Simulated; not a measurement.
# Cd4P6Cl2, BLYP: a self-consistent calculation at fixed positions

Program: an electronic-structure code (development build), plane waves with its own PAW datasets. The cell is a slab in vacuum. It was generated, and needn't be a real material.

## Input

Lengths are in Å, energies in eV and positions fractional. Keys for the starting density, mixing and convergence are left out.

```yaml
crystal:
  lattice:
    - [6.088227, 0.0, 0.0]
    - [1.313517, -9.209018, 0.0]
    - [0.0, 0.0, 21.32647419]
  atoms:
    - { symbol: Cd, position: [0.165928, 0.749079, 0.52745109] }
    - { symbol: Cd, position: [0.83233, 0.351792, 0.48640132] }
    - { symbol: Cd, position: [0.63058, 0.888557, 0.39856565] }
    - { symbol: Cd, position: [0.373193, 0.0759, 0.59106157] }
    - { symbol: P, position: [0.109313, 0.497741, 0.50623859] }
    - { symbol: P, position: [0.057368, 0.133787, 0.40760941] }
    - { symbol: P, position: [0.030835, 0.890158, 0.43659065] }
    - { symbol: P, position: [0.421868, 0.379717, 0.44167008] }
    - { symbol: P, position: [0.40304, 0.082131, 0.44317962] }
    - { symbol: P, position: [0.27288, 0.357474, 0.60143435] }
    - { symbol: Cl, position: [0.598187, 0.74624, 0.53518857] }
    - { symbol: Cl, position: [0.910718, 0.160078, 0.57718287] }
kpoints:
  mp_grid: { grid: [3, 2, 1], shift: [0.5, 0.5, 0.0] }
magnetization:
  spin_polarized: false
scf:
  occupations: { method: fermi_dirac, width: 0.0127 }
  lower_state_search: "off"
hamiltonian:
  pseudopotentials: { kind: paw }
  xc: blyp
efield:
  axis: 3
  dipole_correction: true
basis:
  ecutwfc: 420
```

## Result

- Free energy: -39805.0869 eV per cell, -3317.0906 eV per atom (its zero depends on the PAW datasets)
- Energy extrapolated to zero smearing: -39805.0858 eV per cell
- Valence electrons: 124
- k-points at the start of the run: 3
- Spin: not polarised

Electrons near each atom are the smooth valence density's integral over a sphere (radii in Å: Cd 1.40, P 1.39, Cl 1.28). The spheres may overlap, only waves up to 11 Å⁻¹ are summed, and the values aren't ionic charges.

| Atom | Electrons |
|---|---|
| Cd 1 | 18.76 |
| Cd 2 | 18.78 |
| Cd 3 | 18.76 |
| Cd 4 | 18.54 |
| P 5 | 4.48 |
| P 6 | 4.36 |
| P 7 | 4.38 |
| P 8 | 4.08 |
| P 9 | 4.46 |
| P 10 | 3.97 |
| Cl 11 | 6.14 |
| Cl 12 | 6.16 |

Long-wave Fourier components of the smooth valence density, as its integral over the cell times exp(-iG·r), in electrons:

| h k l | d, Å | Re | Im |
|---|---|---|---|
| 0 0 1 | 21.326 | -111 | 0.44 |
| 0 0 2 | 10.663 | 78.3 | -1.82 |
| 0 1 0 | 9.209 | 23.0 | -1.13 |
| 0 1 1 | 8.454 | -8.83 | -1.59 |
| 0 1 -1 | 8.454 | -24.8 | 2.38 |
| 0 0 3 | 7.109 | -38.0 | 4.41 |
| 0 1 2 | 6.970 | -10.1 | 3.50 |
| 0 1 -2 | 6.970 | 11.6 | -0.69 |
| 1 0 0 | 6.027 | -3.24 | -5.25 |
| 1 0 1 | 5.800 | 15.9 | 5.81 |
| 1 0 -1 | 5.800 | -15.9 | 3.43 |
| 0 1 3 | 5.627 | 24.5 | -3.15 |
| 0 1 -3 | 5.627 | 12.4 | -3.55 |
| 1 1 0 | 5.405 | -12.9 | -11.2 |

This state isn't known to be the ground state.
